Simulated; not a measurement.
# InKRb2F6, PBE: a self-consistent calculation at fixed positions

Program: an electronic-structure code (development build), plane waves with its own PAW datasets. The cell is strained, with displaced atoms. It was generated, and needn't be a real material.

## Input

Lengths are in Å, energies in eV and positions fractional. Keys for the starting density, mixing and convergence are left out.

```yaml
crystal:
  lattice:
    - [-0.0111, 6.625205, 0.011479]
    - [6.586177, -0.0111, 0.034493]
    - [3.263095, 3.298918, -4.558429]
  atoms:
    - { symbol: In, position: [0.02987, 0.064473, 0.993243] }
    - { symbol: K, position: [0.411094, 0.467353, 0.033644] }
    - { symbol: Rb, position: [0.757213, 0.254692, 0.473165] }
    - { symbol: Rb, position: [0.23294, 0.755372, 0.538199] }
    - { symbol: F, position: [0.209923, 0.803713, 0.014695] }
    - { symbol: F, position: [0.801144, 0.761264, 0.010945] }
    - { symbol: F, position: [0.729652, 0.142185, 0.050538] }
    - { symbol: F, position: [0.174037, 0.24791, 0.992532] }
    - { symbol: F, position: [0.205545, 0.205269, 0.579439] }
    - { symbol: F, position: [0.787922, 0.807091, 0.3944] }
kpoints:
  mp_grid: { grid: [4, 4, 4], shift: [0.5, 0.5, 0.5] }
magnetization:
  spin_polarized: false
scf:
  occupations: { method: fermi_dirac }
  lower_state_search: "off"
hamiltonian:
  pseudopotentials: { kind: paw }
  xc: pbe
basis:
  ecutwfc: 420
```

## Result

- Free energy: -18523.7474 eV per cell, -1852.3747 eV per atom (its zero depends on the PAW datasets)
- Energy extrapolated to zero smearing: -18523.7474 eV per cell
- Valence electrons: 82
- k-points at the start of the run: 32
- Spin: not polarised

Electrons near each atom are the smooth valence density's integral over a sphere (radii in Å: In 1.40, K 1.40, Rb 1.40, F 0.96). The spheres may overlap, only waves up to 11 Å⁻¹ are summed, and the values aren't ionic charges.

| Atom | Electrons |
|---|---|
| In 1 | 13.83 |
| K 2 | 7.88 |
| Rb 3 | 7.43 |
| Rb 4 | 7.44 |
| F 5 | 6.71 |
| F 6 | 6.66 |
| F 7 | 6.75 |
| F 8 | 7.16 |
| F 9 | 6.75 |
| F 10 | 6.77 |

Long-wave Fourier components of the smooth valence density, as its integral over the cell times exp(-iG·r), in electrons:

| h k l | d, Å | Re | Im |
|---|---|---|---|
| 1 0 0 | 5.378 | 14.5 | -4.84 |
| 0 1 0 | 5.375 | 13.7 | -4.34 |
| 1 0 1 | 5.360 | 17.6 | -2.96 |
| 0 1 1 | 5.321 | 9.68 | -3.30 |
| 1 -1 0 | 4.679 | 17.7 | 5.49 |
| 1 1 1 | 4.663 | 15.6 | 1.22 |
| 0 0 1 | 4.581 | 19.0 | -4.24 |
| 2 0 1 | 3.313 | 13.2 | 0.28 |
| 0 2 1 | 3.293 | 13.2 | -5.51 |
| 1 1 0 | 3.284 | 9.44 | 2.68 |
| 1 -1 1 | 3.282 | 14.9 | 4.43 |
| 1 -1 -1 | 3.265 | 12.1 | 4.35 |
| 1 1 2 | 3.252 | 12.6 | -4.91 |
| 2 -1 1 | 2.821 | 7.49 | -0.67 |

This state isn't known to be the ground state.
